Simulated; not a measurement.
# Y2Ge2Al2, a composed functional: a self-consistent calculation at fixed positions

Program: an electronic-structure code (development build), plane waves with its own PAW datasets. The cell is a known structure type with other elements put in, at an estimated volume, with no exact symmetry. It was generated, and needn't be a real material.

## Input

Lengths are in Å, energies in eV and positions fractional. Keys for the starting density, mixing and convergence are left out.

```yaml
crystal:
  lattice:
    - [4.05473863, -0.0657914, -0.08198892]
    - [2.11215845, -5.3231052, -0.01429899]
    - [0.11668897, 0.02948131, -5.79586897]
  atoms:
    - { symbol: "Y", position: [0.272712, 0.397235, 0.779279] }
    - { symbol: "Y", position: [0.691177, 0.618883, 0.247962] }
    - { symbol: Ge, position: [0.574441, 0.81094, 0.747601] }
    - { symbol: Ge, position: [0.367139, 0.192912, 0.261256] }
    - { symbol: Al, position: [0.987357, 0.013855, 0.009447] }
    - { symbol: Al, position: [0.038047, 0.972037, 0.499613] }
kpoints:
  mp_grid: { grid: [5, 4, 3], shift: [0.5, 0.5, 0.5] }
magnetization:
  spin_polarized: false
scf:
  occupations: { method: cold, width: 0.0626 }
  lower_state_search: "off"
hamiltonian:
  pseudopotentials: { kind: paw }
  xc: { exchange: r2scan, correlation: pbe }
basis:
  ecutwfc: 500
```

## Result

- Free energy: -17408.1076 eV per cell, -2901.3513 eV per atom (its zero depends on the PAW datasets)
- Energy extrapolated to zero smearing: -17408.1077 eV per cell
- Valence electrons: 56
- k-points at the start of the run: 30
- Spin: not polarised

Electrons near each atom are the smooth valence density's integral over a sphere (radii in Å: Y 1.40, Ge 1.40, Al 1.40). The spheres may overlap, only waves up to 11 Å⁻¹ are summed, and the values aren't ionic charges.

| Atom | Electrons |
|---|---|
| Y 1 | 8.83 |
| Y 2 | 8.87 |
| Ge 3 | 13.18 |
| Ge 4 | 13.17 |
| Al 5 | 2.11 |
| Al 6 | 2.14 |

Long-wave Fourier components of the smooth valence density, as its integral over the cell times exp(-iG·r), in electrons:

| h k l | d, Å | Re | Im |
|---|---|---|---|
| 0 0 1 | 5.792 | 0.63 | -0.26 |
| 0 1 0 | 5.288 | -0.31 | 0.71 |
| 0 1 -1 | 3.927 | 10.6 | -0.27 |
| 0 1 1 | 3.884 | -13.3 | -0.58 |
| 1 1 0 | 3.825 | -22.0 | -3.66 |
| 1 0 0 | 3.742 | -18.3 | -3.72 |
| 1 1 1 | 3.243 | 0.63 | 1.88 |
| 1 0 1 | 3.204 | -1.00 | -1.32 |
| 1 1 -1 | 3.142 | -0.28 | -0.47 |
| 1 0 -1 | 3.086 | 2.13 | 0.82 |
| 0 0 2 | 2.896 | -27.8 | 2.69 |
| 1 2 0 | 2.703 | 12.0 | 0.62 |
| 0 2 0 | 2.644 | -11.5 | 0.21 |
| 1 -1 0 | 2.617 | 12.2 | 2.07 |

This state isn't known to be the ground state.
